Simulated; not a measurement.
# O6H6Tb2, r2SCAN: a self-consistent calculation at fixed positions

Program: an electronic-structure code (development build), plane waves with its own PAW datasets. The cell is a crystal's, with a point defect. It was generated, and needn't be a real material.

## Input

Lengths are in Å, energies in eV and positions fractional. Keys for the starting density, mixing and convergence are left out.

```yaml
crystal:
  lattice:
    - [6.412836, 0.001549, -0.007224]
    - [-3.205077, 5.557476, 0.004554]
    - [-0.004123, 0.00062, 3.667849]
  atoms:
    - { symbol: O, position: [0.391052, 0.307312, 0.245071] }
    - { symbol: O, position: [0.087188, 0.39832, 0.745213] }
    - { symbol: O, position: [0.686258, 0.083874, 0.25278] }
    - { symbol: O, position: [0.602783, 0.690409, 0.755696] }
    - { symbol: O, position: [0.912759, 0.602445, 0.253713] }
    - { symbol: H, position: [0.308161, 0.913785, 0.747691] }
    - { symbol: Tb, position: [0.328407, 0.670745, 0.243789] }
    - { symbol: Tb, position: [0.665469, 0.338128, 0.750835] }
    - { symbol: H, position: [0.275936, 0.14473, 0.24579] }
    - { symbol: H, position: [0.133612, 0.270442, 0.747732] }
    - { symbol: O, position: [0.854921, 0.132112, 0.251487] }
    - { symbol: H, position: [0.720877, 0.849709, 0.755809] }
    - { symbol: H, position: [0.86727, 0.722554, 0.25318] }
    - { symbol: H, position: [0.135405, 0.861488, 0.746539] }
kpoints:
  mp_grid: { grid: [3, 3, 5], shift: [0.0, 0.0, 0.0] }
magnetization:
  spin_polarized: false
scf:
  occupations: { method: fermi_dirac }
hamiltonian:
  pseudopotentials: { kind: paw }
  xc: r2scan
total_charge: 2
basis:
  ecutwfc: 500
```

## Result

- Free energy: -23424.0376 eV per cell, -1673.1455 eV per atom (its zero depends on the PAW datasets)
- Energy extrapolated to zero smearing: -23423.9146 eV per cell
- Valence electrons: 78
- k-points at the start of the run: 23
- Spin: not polarised

Electrons near each atom are the smooth valence density's integral over a sphere (radii in Å: O 0.95, H 0.66, Tb 1.40). The spheres may overlap, only waves up to 11 Å⁻¹ are summed, and the values aren't ionic charges.

| Atom | Electrons |
|---|---|
| O 1 | 5.84 |
| O 2 | 5.75 |
| O 3 | 7.05 |
| O 4 | 5.85 |
| O 5 | 5.83 |
| H 6 | 0.67 |
| Tb 7 | 16.47 |
| Tb 8 | 16.51 |
| H 9 | 1.16 |
| H 10 | 0.95 |
| O 11 | 6.94 |
| H 12 | 1.19 |
| H 13 | 1.09 |
| H 14 | 0.53 |

Long-wave Fourier components of the smooth valence density, as its integral over the cell times exp(-iG·r), in electrons:

| h k l | d, Å | Re | Im |
|---|---|---|---|
| 0 1 0 | 5.558 | -18.9 | -5.11 |
| 1 0 0 | 5.556 | -12.5 | 7.18 |
| 1 -1 0 | 5.554 | -14.4 | 6.38 |
| 0 0 1 | 3.668 | 0.51 | -8.06 |
| 1 1 0 | 3.209 | 15.6 | 3.64 |
| 1 -2 0 | 3.208 | 14.3 | 4.35 |
| 2 -1 0 | 3.206 | 10.9 | -0.54 |
| 1 -1 -1 | 3.064 | -12.8 | -4.17 |
| 1 0 -1 | 3.063 | 12.4 | 0.96 |
| 0 1 1 | 3.062 | 10.9 | -5.88 |
| 0 1 -1 | 3.061 | -11.4 | 6.68 |
| 1 0 1 | 3.058 | -13.8 | -1.71 |
| 1 -1 1 | 3.058 | 13.1 | 4.62 |
| 0 2 0 | 2.779 | -14.4 | -5.98 |

This state isn't known to be the ground state.
